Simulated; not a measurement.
# LaO6BrBa2, r2SCAN: a self-consistent calculation at fixed positions

Program: an electronic-structure code (development build), plane waves with its own PAW datasets. The cell is a known structure type with other elements put in, at an estimated volume. It was generated, and needn't be a real material.

## Input

Lengths are in Å, energies in eV and positions fractional. Keys for the starting density, mixing and convergence are left out.

```yaml
crystal:
  lattice:
    - [0.0, 4.350448, 4.350448]
    - [4.350448, 0.0, 4.350448]
    - [4.350448, 4.350448, 0.0]
  atoms:
    - { symbol: La, position: [0.5, 0.5, 0.5] }
    - { symbol: O, position: [0.75, 0.25, 0.25] }
    - { symbol: O, position: [0.25, 0.75, 0.25] }
    - { symbol: O, position: [0.25, 0.75, 0.75] }
    - { symbol: O, position: [0.75, 0.25, 0.75] }
    - { symbol: O, position: [0.25, 0.25, 0.75] }
    - { symbol: O, position: [0.75, 0.75, 0.25] }
    - { symbol: Br, position: [0.0, 0.0, 0.0] }
    - { symbol: Ba, position: [0.25, 0.25, 0.25] }
    - { symbol: Ba, position: [0.75, 0.75, 0.75] }
kpoints:
  mp_grid: { grid: [4, 4, 4], shift: [0.0, 0.0, 0.0] }
magnetization:
  spin_polarized: false
scf:
  occupations: { method: fermi_dirac }
  lower_state_search: "off"
hamiltonian:
  pseudopotentials: { kind: paw }
  xc: r2scan
basis:
  ecutwfc: 500
```

## Result

- Free energy: -24400.9472 eV per cell, -2440.0947 eV per atom (its zero depends on the PAW datasets)
- Energy extrapolated to zero smearing: -24400.9466 eV per cell
- Valence electrons: 74
- k-points at the start of the run: 8
- Spin: not polarised

Electrons near each atom are the smooth valence density's integral over a sphere (radii in Å: La 1.40, O 0.95, Br 1.40, Ba 1.40). The spheres may overlap, only waves up to 11 Å⁻¹ are summed, and the values aren't ionic charges.

| Atom | Electrons |
|---|---|
| La 1 | 8.81 |
| O 2 | 5.61 |
| O 3 | 5.61 |
| O 4 | 5.61 |
| O 5 | 5.61 |
| O 6 | 5.61 |
| O 7 | 5.61 |
| Br 8 | 5.92 |
| Ba 9 | 7.30 |
| Ba 10 | 7.30 |

Long-wave Fourier components of the smooth valence density, as its integral over the cell times exp(-iG·r), in electrons:

| h k l | d, Å | Re | Im |
|---|---|---|---|
| 0 0 1 | 5.024 | -2.65 | 0.00 |
| 0 1 0 | 5.024 | -2.65 | 0.00 |
| 1 0 0 | 5.024 | -2.65 | 0.00 |
| 1 1 1 | 5.024 | -2.65 | 0.00 |
| 0 1 1 | 4.350 | 10.1 | 0.00 |
| 1 0 1 | 4.350 | 10.1 | 0.00 |
| 1 1 0 | 4.350 | 10.1 | 0.00 |
| 1 2 1 | 3.076 | 4.79 | 0.00 |
| 2 1 1 | 3.076 | 4.79 | 0.00 |
| 0 1 -1 | 3.076 | 4.79 | 0.00 |
| 1 0 -1 | 3.076 | 4.79 | 0.00 |
| 1 1 2 | 3.076 | 4.79 | 0.00 |
| 1 -1 0 | 3.076 | 4.79 | 0.00 |
| 0 1 2 | 2.623 | -1.25 | 0.00 |

This state isn't known to be the ground state.
